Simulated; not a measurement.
# B8Mo2Th2, a composed functional: a self-consistent calculation at fixed positions

Program: an electronic-structure code (development build), plane waves with its own PAW datasets. The cell is strained, with displaced atoms. It was generated, and needn't be a real material.

## Input

Lengths are in Å, energies in eV and positions fractional. Keys for the starting density, mixing and convergence are left out.

```yaml
crystal:
  lattice:
    - [3.859311, 4.720015, -0.133868]
    - [3.898533, -4.750396, 0.022236]
    - [0.056271, 0.060951, -3.815135]
  atoms:
    - { symbol: B, position: [0.384899, 0.39126, 0.489709] }
    - { symbol: B, position: [0.619519, 0.616577, 0.510497] }
    - { symbol: Mo, position: [0.162155, 0.172349, 0.971144] }
    - { symbol: Mo, position: [0.829121, 0.82533, 0.98728] }
    - { symbol: B, position: [0.086201, 0.884823, 0.505411] }
    - { symbol: B, position: [0.907563, 0.077764, 0.483458] }
    - { symbol: B, position: [0.390512, 0.084988, 0.462786] }
    - { symbol: B, position: [0.608393, 0.916949, 0.47795] }
    - { symbol: B, position: [0.086423, 0.377796, 0.51122] }
    - { symbol: B, position: [0.93282, 0.586423, 0.540536] }
    - { symbol: Th, position: [0.291482, 0.6836, 0.02395] }
    - { symbol: Th, position: [0.703592, 0.319319, 0.984524] }
kpoints:
  mp_grid: { grid: [3, 3, 5], shift: [0.0, 0.0, 0.0] }
magnetization:
  spin_polarized: false
scf:
  occupations: { method: methfessel_paxton, width: 0.0688 }
  lower_state_search: "off"
hamiltonian:
  pseudopotentials: { kind: paw }
  xc: { exchange: b88, correlation: none }
basis:
  ecutwfc: 420
```

## Result

- Free energy: -37301.5908 eV per cell, -3108.4659 eV per atom (its zero depends on the PAW datasets)
- Energy extrapolated to zero smearing: -37301.5901 eV per cell
- Valence electrons: 76
- k-points at the start of the run: 23
- Spin: not polarised

Electrons near each atom are the smooth valence density's integral over a sphere (radii in Å: B 1.15, Mo 1.40, Th 1.40). The spheres may overlap, only waves up to 11 Å⁻¹ are summed, and the values aren't ionic charges.

| Atom | Electrons |
|---|---|
| B 1 | 3.19 |
| B 2 | 3.12 |
| Mo 3 | 12.88 |
| Mo 4 | 12.90 |
| B 5 | 3.16 |
| B 6 | 3.17 |
| B 7 | 2.96 |
| B 8 | 3.04 |
| B 9 | 3.25 |
| B 10 | 3.17 |
| Th 11 | 8.75 |
| Th 12 | 8.75 |

Long-wave Fourier components of the smooth valence density, as its integral over the cell times exp(-iG·r), in electrons:

| h k l | d, Å | Re | Im |
|---|---|---|---|
| 0 1 0 | 6.025 | 4.31 | 0.26 |
| 1 0 0 | 5.973 | 8.16 | 0.10 |
| 1 -1 0 | 4.733 | 13.1 | 0.35 |
| 1 1 0 | 3.878 | -1.97 | 0.04 |
| 0 0 1 | 3.812 | 15.4 | 1.98 |
| 1 0 1 | 3.279 | 4.61 | 2.50 |
| 0 1 1 | 3.225 | 4.91 | 0.13 |
| 0 1 -1 | 3.219 | 2.30 | 0.07 |
| 1 0 -1 | 3.152 | 5.72 | -1.56 |
| 1 -1 1 | 3.018 | 8.52 | 2.07 |
| 0 2 0 | 3.013 | -10.3 | 0.35 |
| 2 0 0 | 2.987 | -10.3 | -0.80 |
| 1 -2 0 | 2.932 | 10.0 | 0.54 |
| 1 -1 -1 | 2.923 | 6.88 | -2.08 |

This state isn't known to be the ground state.
